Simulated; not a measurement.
# Ir4Nb4, PBE: a self-consistent calculation at fixed positions

Program: an electronic-structure code (development build), plane waves with its own PAW datasets. The cell is disordered. It was generated, and needn't be a real material.

## Input

Lengths are in Å, energies in eV and positions fractional. Keys for the starting density, mixing and convergence are left out.

```yaml
crystal:
  lattice:
    - [5.936179, -0.09165, -0.352717]
    - [-0.747401, 4.480666, 0.571051]
    - [0.739046, 0.390319, 5.330931]
  atoms:
    - { symbol: Ir, position: [0.106461, 0.461613, 0.660279] }
    - { symbol: Ir, position: [0.067353, 0.897875, 0.873019] }
    - { symbol: Ir, position: [0.651336, 0.6809, 0.98315] }
    - { symbol: Ir, position: [0.290044, 0.719196, 0.224161] }
    - { symbol: Nb, position: [0.497447, 0.174586, 0.824286] }
    - { symbol: Nb, position: [0.084061, 0.162489, 0.278817] }
    - { symbol: Nb, position: [0.57908, 0.176802, 0.316242] }
    - { symbol: Nb, position: [0.751123, 0.678187, 0.503563] }
kpoints:
  mp_grid: { grid: [3, 4, 4], shift: [0.5, 0.5, 0.0] }
magnetization:
  spin_polarized: false
scf:
  occupations: { method: fermi_dirac }
  lower_state_search: "off"
hamiltonian:
  pseudopotentials: { kind: paw }
  xc: pbe
basis:
  ecutwfc: 420
```

## Result

- Free energy: -65947.1755 eV per cell, -8243.3969 eV per atom (its zero depends on the PAW datasets)
- Energy extrapolated to zero smearing: -65947.0311 eV per cell
- Valence electrons: 120
- k-points at the start of the run: 24
- Spin: not polarised

Electrons near each atom are the smooth valence density's integral over a sphere (radii in Å: Ir 1.40, Nb 1.40). The spheres may overlap, only waves up to 11 Å⁻¹ are summed, and the values aren't ionic charges.

| Atom | Electrons |
|---|---|
| Ir 1 | 16.09 |
| Ir 2 | 16.28 |
| Ir 3 | 16.35 |
| Ir 4 | 16.41 |
| Nb 5 | 11.58 |
| Nb 6 | 11.50 |
| Nb 7 | 11.66 |
| Nb 8 | 11.59 |

Long-wave Fourier components of the smooth valence density, as its integral over the cell times exp(-iG·r), in electrons:

| h k l | d, Å | Re | Im |
|---|---|---|---|
| 1 0 0 | 5.807 | 1.79 | -7.00 |
| 0 0 1 | 5.282 | 6.93 | -0.49 |
| 0 1 0 | 4.417 | -0.99 | 13.1 |
| 1 0 1 | 4.146 | -10.9 | 9.37 |
| 1 -1 0 | 3.918 | 3.86 | -6.03 |
| 0 1 1 | 3.758 | 10.9 | 6.93 |
| 1 0 -1 | 3.706 | -3.71 | -11.0 |
| 1 -1 -1 | 3.296 | -0.12 | -12.3 |
| 1 1 0 | 3.216 | -3.43 | 0.17 |
| 0 1 -1 | 3.111 | 8.70 | 15.8 |
| 1 1 1 | 3.030 | 2.65 | -19.9 |
| 1 -1 1 | 3.016 | 17.4 | -1.69 |
| 2 0 0 | 2.904 | 3.78 | -31.8 |
| 2 -1 0 | 2.689 | 17.1 | 24.2 |

This state isn't known to be the ground state.
